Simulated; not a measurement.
# O8Cu4Ag4, a composed functional: a self-consistent calculation at fixed positions

Program: an electronic-structure code (development build), plane waves with its own PAW datasets. The cell is a slab in vacuum. It was generated, and needn't be a real material.

## Input

Lengths are in Å, energies in eV and positions fractional. Keys for the starting density, mixing and convergence are left out.

```yaml
crystal:
  lattice:
    - [2.833683, 0.0, 0.0]
    - [-0.400634, -5.950414, 0.0]
    - [0.0, 0.0, 26.837518]
  atoms:
    - { symbol: O, position: [0.514447, 0.104597, 0.4191976] }
    - { symbol: O, position: [0.346669, 0.799954, 0.63053622] }
    - { symbol: O, position: [0.986624, 0.559929, 0.37228721] }
    - { symbol: O, position: [0.940015, 0.250556, 0.58480172] }
    - { symbol: O, position: [0.396726, 0.404191, 0.48763903] }
    - { symbol: O, position: [0.279978, 0.057995, 0.68327921] }
    - { symbol: O, position: [0.005338, 0.258045, 0.31672079] }
    - { symbol: O, position: [0.931727, 0.92415, 0.52594588] }
    - { symbol: Cu, position: [0.977651, 0.242543, 0.45253761] }
    - { symbol: Cu, position: [0.806778, 0.944652, 0.65177571] }
    - { symbol: Cu, position: [0.49177, 0.414643, 0.34711624] }
    - { symbol: Cu, position: [0.402253, 0.067642, 0.54966153] }
    - { symbol: Ag, position: [0.948298, 0.937518, 0.33956018] }
    - { symbol: Ag, position: [0.845989, 0.582163, 0.55791941] }
    - { symbol: Ag, position: [0.45286, 0.739266, 0.44861582] }
    - { symbol: Ag, position: [0.348448, 0.42528, 0.65930108] }
kpoints:
  mp_grid: { grid: [6, 3, 1], shift: [0.0, 0.5, 0.0] }
magnetization:
  spin_polarized: false
scf:
  occupations: { method: fermi_dirac }
  lower_state_search: "off"
hamiltonian:
  pseudopotentials: { kind: paw }
  xc: { exchange: slater, correlation: pbe }
efield:
  axis: 3
  dipole_correction: true
  amplitude: -0.072
basis:
  ecutwfc: 420
```

## Result

- Free energy: -60075.6173 eV per cell, -3754.7261 eV per atom (its zero depends on the PAW datasets)
- Energy extrapolated to zero smearing: -60075.5286 eV per cell
- Valence electrons: 200
- k-points at the start of the run: 10
- Spin: not polarised

Electrons near each atom are the smooth valence density's integral over a sphere (radii in Å: O 0.95, Cu 1.40, Ag 1.40). The spheres may overlap, only waves up to 11 Å⁻¹ are summed, and the values aren't ionic charges.

| Atom | Electrons |
|---|---|
| O 1 | 5.53 |
| O 2 | 5.69 |
| O 3 | 5.57 |
| O 4 | 5.46 |
| O 5 | 5.52 |
| O 6 | 5.60 |
| O 7 | 5.55 |
| O 8 | 5.65 |
| Cu 9 | 19.65 |
| Cu 10 | 20.76 |
| Cu 11 | 19.91 |
| Cu 12 | 19.72 |
| Ag 13 | 18.01 |
| Ag 14 | 17.99 |
| Ag 15 | 17.88 |
| Ag 16 | 17.89 |

Long-wave Fourier components of the smooth valence density, as its integral over the cell times exp(-iG·r), in electrons:

| h k l | d, Å | Re | Im |
|---|---|---|---|
| 0 0 1 | 26.837 | -149 | 1.55 |
| 0 0 2 | 13.419 | 39.8 | -2.92 |
| 0 0 3 | 8.946 | 39.1 | 3.49 |
| 0 0 4 | 6.709 | -38.7 | -2.60 |
| 0 1 0 | 5.950 | 9.11 | -13.5 |
| 0 1 1 | 5.809 | -11.9 | 17.2 |
| 0 1 -1 | 5.809 | 0.05 | -0.10 |
| 0 1 2 | 5.440 | 7.72 | -10.9 |
| 0 1 -2 | 5.440 | -7.15 | 11.4 |
| 0 0 5 | 5.367 | -11.5 | 0.35 |
| 0 1 3 | 4.955 | -2.78 | 3.61 |
| 0 1 -3 | 4.955 | 5.21 | -9.03 |
| 0 0 6 | 4.473 | 42.5 | 2.09 |
| 0 1 4 | 4.452 | 1.96 | -1.75 |

This state isn't known to be the ground state.
